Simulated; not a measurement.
# Ge2BaB2, r2SCAN with spin-orbit coupling: a self-consistent calculation at fixed positions

Program: an electronic-structure code (development build), plane waves with its own PAW datasets. The cell is a known structure type with other elements put in, at an estimated volume. It was generated, and needn't be a real material.

## Input

Lengths are in Å, energies in eV and positions fractional. Keys for the starting density, mixing and convergence are left out.

```yaml
crystal:
  lattice:
    - [0.0, 3.9762, 0.0]
    - [3.9762, 0.0, 0.0]
    - [1.9881, 1.9881, -6.390946]
  atoms:
    - { symbol: Ge, position: [0.36237, 0.36237, 0.27526] }
    - { symbol: Ge, position: [0.63763, 0.63763, 0.72474] }
    - { symbol: Ba, position: [0.0, 0.0, 0.0] }
    - { symbol: B, position: [0.75, 0.25, 0.5] }
    - { symbol: B, position: [0.25, 0.75, 0.5] }
kpoints:
  mp_grid: { grid: [5, 5, 3], shift: [0.5, 0.5, 0.5] }
magnetization:
  noncollinear: true
  spin_orbit: true
scf:
  occupations: { method: gaussian, width: 0.0157 }
hamiltonian:
  pseudopotentials: { kind: paw_fr }
  xc: r2scan
basis:
  ecutwfc: 500
```

## Result

- Free energy: -14861.5880 eV per cell, -2972.3176 eV per atom (its zero depends on the PAW datasets)
- Energy extrapolated to zero smearing: -14861.5874 eV per cell
- Valence electrons: 44
- k-points at the start of the run: 24
- Spin: spinor wavefunctions, with every site's spin moment under 0.01 μB

Electrons near each atom are the smooth valence density's integral over a sphere (radii in Å: Ge 1.40, Ba 1.40, B 1.15). The spheres may overlap, only waves up to 11 Å⁻¹ are summed, and the values aren't ionic charges.

| Atom | Electrons |
|---|---|
| Ge 1 | 12.89 |
| Ge 2 | 12.89 |
| Ba 3 | 7.38 |
| B 4 | 2.24 |
| B 5 | 2.24 |

Long-wave Fourier components of the smooth valence density, as its integral over the cell times exp(-iG·r), in electrons:

| h k l | d, Å | Re | Im |
|---|---|---|---|
| 0 0 1 | 6.391 | -1.49 | 0.00 |
| 0 1 0 | 3.797 | -9.38 | 0.00 |
| 0 1 1 | 3.797 | -9.38 | 0.00 |
| 1 0 0 | 3.797 | -9.38 | 0.00 |
| 1 0 1 | 3.797 | -9.38 | 0.00 |
| 0 0 2 | 3.196 | -12.6 | 0.00 |
| 0 1 2 | 2.907 | 19.3 | 0.00 |
| 0 1 -1 | 2.907 | 19.3 | 0.00 |
| 1 0 2 | 2.907 | 19.3 | 0.00 |
| 1 0 -1 | 2.907 | 19.3 | 0.00 |
| 1 1 1 | 2.812 | 19.3 | 0.00 |
| 1 -1 0 | 2.812 | 19.3 | 0.00 |
| 1 1 0 | 2.574 | 1.63 | 0.00 |
| 1 1 2 | 2.574 | 1.63 | 0.00 |

This state isn't known to be the ground state.
